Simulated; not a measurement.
# NaSr2ReO6, r2SCAN: a self-consistent calculation at fixed positions

Program: an electronic-structure code (development build), plane waves with its own PAW datasets. The cell is a known structure type with other elements put in, at an estimated volume. It was generated, and needn't be a real material.

## Input

Lengths are in Å, energies in eV and positions fractional. Keys for the starting density, mixing and convergence are left out.

```yaml
crystal:
  lattice:
    - [0.0, 4.035123, 4.035123]
    - [4.035123, 0.0, 4.035123]
    - [4.035123, 4.035123, 0.0]
  atoms:
    - { symbol: Na, position: [0.5, 0.5, 0.5] }
    - { symbol: Sr, position: [0.25, 0.25, 0.25] }
    - { symbol: Sr, position: [0.75, 0.75, 0.75] }
    - { symbol: Re, position: [0.0, 0.0, 0.0] }
    - { symbol: O, position: [0.776, 0.224, 0.224] }
    - { symbol: O, position: [0.224, 0.776, 0.224] }
    - { symbol: O, position: [0.224, 0.776, 0.776] }
    - { symbol: O, position: [0.776, 0.224, 0.776] }
    - { symbol: O, position: [0.224, 0.224, 0.776] }
    - { symbol: O, position: [0.776, 0.776, 0.224] }
kpoints:
  mp_grid: { grid: [4, 4, 4], shift: [0.0, 0.0, 0.0] }
magnetization:
  spin_polarized: false
scf:
  occupations: { method: fermi_dirac }
  lower_state_search: "off"
hamiltonian:
  pseudopotentials: { kind: paw }
  xc: r2scan
basis:
  ecutwfc: 500
```

## Result

- Free energy: -22899.8128 eV per cell, -2289.9813 eV per atom (its zero depends on the PAW datasets)
- Energy extrapolated to zero smearing: -22899.8128 eV per cell
- Valence electrons: 80
- k-points at the start of the run: 8
- Spin: not polarised

Electrons near each atom are the smooth valence density's integral over a sphere (radii in Å: Na 1.40, Sr 1.40, Re 1.40, O 0.95). The spheres may overlap, only waves up to 11 Å⁻¹ are summed, and the values aren't ionic charges.

| Atom | Electrons |
|---|---|
| Na 1 | 8.77 |
| Sr 2 | 7.96 |
| Sr 3 | 7.96 |
| Re 4 | 16.02 |
| O 5 | 5.84 |
| O 6 | 5.84 |
| O 7 | 5.84 |
| O 8 | 5.84 |
| O 9 | 5.84 |
| O 10 | 5.84 |

Long-wave Fourier components of the smooth valence density, as its integral over the cell times exp(-iG·r), in electrons:

| h k l | d, Å | Re | Im |
|---|---|---|---|
| 0 0 1 | 4.659 | 8.56 | 0.00 |
| 0 1 0 | 4.659 | 8.56 | 0.00 |
| 1 0 0 | 4.659 | 8.56 | 0.00 |
| 1 1 1 | 4.659 | 8.56 | 0.00 |
| 0 1 1 | 4.035 | 16.4 | 0.00 |
| 1 0 1 | 4.035 | 16.4 | 0.00 |
| 1 1 0 | 4.035 | 16.4 | 0.00 |
| 1 2 1 | 2.853 | 14.9 | 0.00 |
| 2 1 1 | 2.853 | 14.9 | 0.00 |
| 0 1 -1 | 2.853 | 14.9 | 0.00 |
| 1 0 -1 | 2.853 | 14.9 | 0.00 |
| 1 1 2 | 2.853 | 14.9 | 0.00 |
| 1 -1 0 | 2.853 | 14.9 | 0.00 |
| 0 1 2 | 2.433 | -1.02 | 0.00 |

This state isn't known to be the ground state.
